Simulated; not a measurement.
# CuS, a composed functional: a self-consistent calculation at fixed positions

Program: an electronic-structure code (development build), plane waves with its own PAW datasets. The cell is a known structure type with other elements put in, at an estimated volume. It was generated, and needn't be a real material.

## Input

Lengths are in Å, energies in eV and positions fractional. Keys for the starting density, mixing and convergence are left out.

```yaml
crystal:
  lattice:
    - [0.0, 2.442535, 2.442535]
    - [2.442535, 0.0, 2.442535]
    - [2.442535, 2.442535, 0.0]
  atoms:
    - { symbol: Cu, position: [0.0, 0.0, 0.0] }
    - { symbol: S, position: [0.5, 0.5, 0.5] }
kpoints:
  mp_grid: { grid: [4, 4, 4], shift: [0, 0, 0] }
magnetization:
  spin_polarized: false
scf:
  occupations: { method: fermi_dirac, width: 0.0143 }
hamiltonian:
  pseudopotentials: { kind: paw }
  xc:
    exchange: pbe
    correlation: pbe
    exx: { coeff: 0.434, omega: 0.245 }
basis:
  ecutwfc: 420
```

## Result

The hybrid ran on the mesh above. Its free energy and density were then corrected to a 6×6×6 mesh, by adding the change that a PBE run showed between the two meshes.

- Free energy: -7526.3993 eV per cell, -3763.1996 eV per atom (its zero depends on the PAW datasets)
- Valence electrons: 25
- k-points at the start of the run: 8
- Spin: not polarised

Electrons near each atom are the smooth valence density's integral over a sphere (radii in Å: Cu 1.40, S 1.32). The spheres may overlap, only waves up to 11 Å⁻¹ are summed, and the values aren't ionic charges.

| Atom | Electrons |
|---|---|
| Cu 1 | 18.59 |
| S 2 | 5.41 |

Long-wave Fourier components of the smooth valence density, as its integral over the cell times exp(-iG·r), in electrons:

| h k l | d, Å | Re | Im |
|---|---|---|---|
| 0 0 1 | 2.820 | 11.9 | 0.00 |
| 0 1 0 | 2.820 | 11.9 | 0.00 |
| 1 0 0 | 2.820 | 11.9 | 0.00 |
| 1 1 1 | 2.820 | 11.9 | 0.00 |
| 0 1 1 | 2.442 | 14.8 | 0.00 |
| 1 0 1 | 2.442 | 14.8 | 0.00 |
| 1 1 0 | 2.442 | 14.8 | 0.00 |
| 0 1 -1 | 1.727 | 10.4 | 0.00 |
| 1 0 -1 | 1.727 | 10.4 | 0.00 |
| 1 1 2 | 1.727 | 10.4 | 0.00 |
| 1 2 1 | 1.727 | 10.4 | 0.00 |
| 1 -1 0 | 1.727 | 10.4 | 0.00 |
| 2 1 1 | 1.727 | 10.4 | 0.00 |
| 0 1 2 | 1.473 | 8.58 | 0.00 |

This state isn't known to be the ground state.
